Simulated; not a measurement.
# Na4Be2As2, PBE: a self-consistent calculation at fixed positions

Program: an electronic-structure code (development build), plane waves with its own PAW datasets. The cell is a known structure type with other elements put in, then strained and with its atoms displaced. It was generated, and needn't be a real material.

## Input

Lengths are in Å, energies in eV and positions fractional. Keys for the starting density, mixing and convergence are left out.

```yaml
crystal:
  lattice:
    - [4.175241, 3.501126, -0.010002]
    - [4.184013, -3.511603, 0.019406]
    - [-0.00598, 0.022336, -5.313188]
  atoms:
    - { symbol: Na, position: [0.691075, 0.986087, 0.750349] }
    - { symbol: Na, position: [0.296509, 0.025112, 0.24471] }
    - { symbol: Na, position: [0.950904, 0.649147, 0.250144] }
    - { symbol: Na, position: [0.071836, 0.340543, 0.780003] }
    - { symbol: Be, position: [0.491328, 0.515766, 0.992575] }
    - { symbol: Be, position: [0.450063, 0.509353, 0.477223] }
    - { symbol: As, position: [0.203661, 0.773769, 0.758174] }
    - { symbol: As, position: [0.830256, 0.191724, 0.202511] }
kpoints:
  mp_grid: { grid: [4, 4, 4], shift: [0.0, 0.0, 0.0] }
magnetization:
  spin_polarized: false
scf:
  occupations: { method: fermi_dirac }
  lower_state_search: "off"
hamiltonian:
  pseudopotentials: { kind: paw }
  xc: pbe
basis:
  ecutwfc: 420
```

## Result

- Free energy: -15842.8635 eV per cell, -1980.3579 eV per atom (its zero depends on the PAW datasets)
- Energy extrapolated to zero smearing: -15842.8129 eV per cell
- Valence electrons: 70
- k-points at the start of the run: 36
- Spin: not polarised

Electrons near each atom are the smooth valence density's integral over a sphere (radii in Å: Na 1.40, Be 1.31, As 1.40). The spheres may overlap, only waves up to 11 Å⁻¹ are summed, and the values aren't ionic charges.

| Atom | Electrons |
|---|---|
| Na 1 | 8.35 |
| Na 2 | 8.41 |
| Na 3 | 8.40 |
| Na 4 | 8.44 |
| Be 5 | 1.56 |
| Be 6 | 1.50 |
| As 7 | 14.13 |
| As 8 | 14.01 |

Long-wave Fourier components of the smooth valence density, as its integral over the cell times exp(-iG·r), in electrons:

| h k l | d, Å | Re | Im |
|---|---|---|---|
| 0 1 0 | 5.379 | 10.7 | 0.06 |
| 1 0 0 | 5.366 | 17.0 | -2.85 |
| 0 0 1 | 5.313 | 6.31 | 0.20 |
| 1 1 0 | 4.180 | 7.07 | 0.75 |
| 0 1 -1 | 3.795 | 12.5 | -2.15 |
| 1 0 1 | 3.785 | 15.2 | -1.13 |
| 1 0 -1 | 3.766 | -9.33 | 4.78 |
| 0 1 1 | 3.765 | -10.8 | -5.31 |
| 1 -1 0 | 3.506 | -21.9 | 4.37 |
| 1 1 -1 | 3.289 | 10.2 | -1.57 |
| 1 1 1 | 3.281 | -5.22 | -1.25 |
| 1 -1 1 | 2.938 | -16.4 | 0.42 |
| 1 -1 -1 | 2.915 | 11.4 | 5.48 |
| 0 2 0 | 2.689 | -7.40 | -4.79 |

This state isn't known to be the ground state.
